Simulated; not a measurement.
# WN2, a composed functional: a self-consistent calculation at fixed positions

Program: an electronic-structure code (development build), plane waves with its own PAW datasets. The cell matches entry 1542030 of the Crystallography Open Database, at 1.002 times its volume per atom.

## Input

Lengths are in Å, energies in eV and positions fractional. Keys for the starting density, mixing and convergence are left out.

```yaml
crystal:
  lattice:
    - [1.44617773, 0.83494996, 5.47112553]
    - [-1.44617773, 0.83494996, 5.47112553]
    - [0.0, -1.66989992, 5.47112553]
  atoms:
    - { symbol: W, position: [0.0, 0.0, 0.0] }
    - { symbol: "N", position: [0.177, 0.177, 0.177] }
    - { symbol: "N", position: [0.823, 0.823, 0.823] }
kpoints:
  mp_grid: { grid: [7, 7, 7], shift: [0.0, 0.0, 0.0] }
magnetization:
  spin_polarized: false
scf:
  occupations: { method: fermi_dirac }
  lower_state_search: "off"
hamiltonian:
  pseudopotentials: { kind: paw }
  xc: { exchange: pbe, correlation: pbe }
basis:
  ecutwfc: 420
```

## Result

- Free energy: -11144.3698 eV per cell, -3714.7899 eV per atom (its zero depends on the PAW datasets)
- Energy extrapolated to zero smearing: -11144.3281 eV per cell
- Valence electrons: 24
- k-points at the start of the run: 44
- Spin: not polarised

Electrons near each atom are the smooth valence density's integral over a sphere (radii in Å: W 1.40, N 1.02). The spheres may overlap, only waves up to 11 Å⁻¹ are summed, and the values aren't ionic charges.

| Atom | Electrons |
|---|---|
| W 1 | 12.09 |
| N 2 | 4.62 |
| N 3 | 4.62 |

Long-wave Fourier components of the smooth valence density, as its integral over the cell times exp(-iG·r), in electrons:

| h k l | d, Å | Re | Im |
|---|---|---|---|
| 1 1 1 | 5.471 | 2.79 | 0.00 |
| 2 2 2 | 2.736 | 12.1 | 0.00 |
| 0 0 1 | 2.476 | 7.82 | 0.00 |
| 0 1 0 | 2.476 | 7.82 | 0.00 |
| 1 0 0 | 2.476 | 7.82 | 0.00 |
| 1 1 0 | 2.396 | 2.05 | 0.00 |
| 0 1 1 | 2.396 | 2.05 | 0.00 |
| 1 0 1 | 2.396 | 2.05 | 0.00 |
| 1 2 1 | 2.138 | 3.29 | 0.00 |
| 2 1 1 | 2.138 | 3.29 | 0.00 |
| 1 1 2 | 2.138 | 3.29 | 0.00 |
| 2 2 1 | 1.991 | 6.86 | 0.00 |
| 1 2 2 | 1.991 | 6.86 | 0.00 |
| 2 1 2 | 1.991 | 6.86 | 0.00 |

This state isn't known to be the ground state.
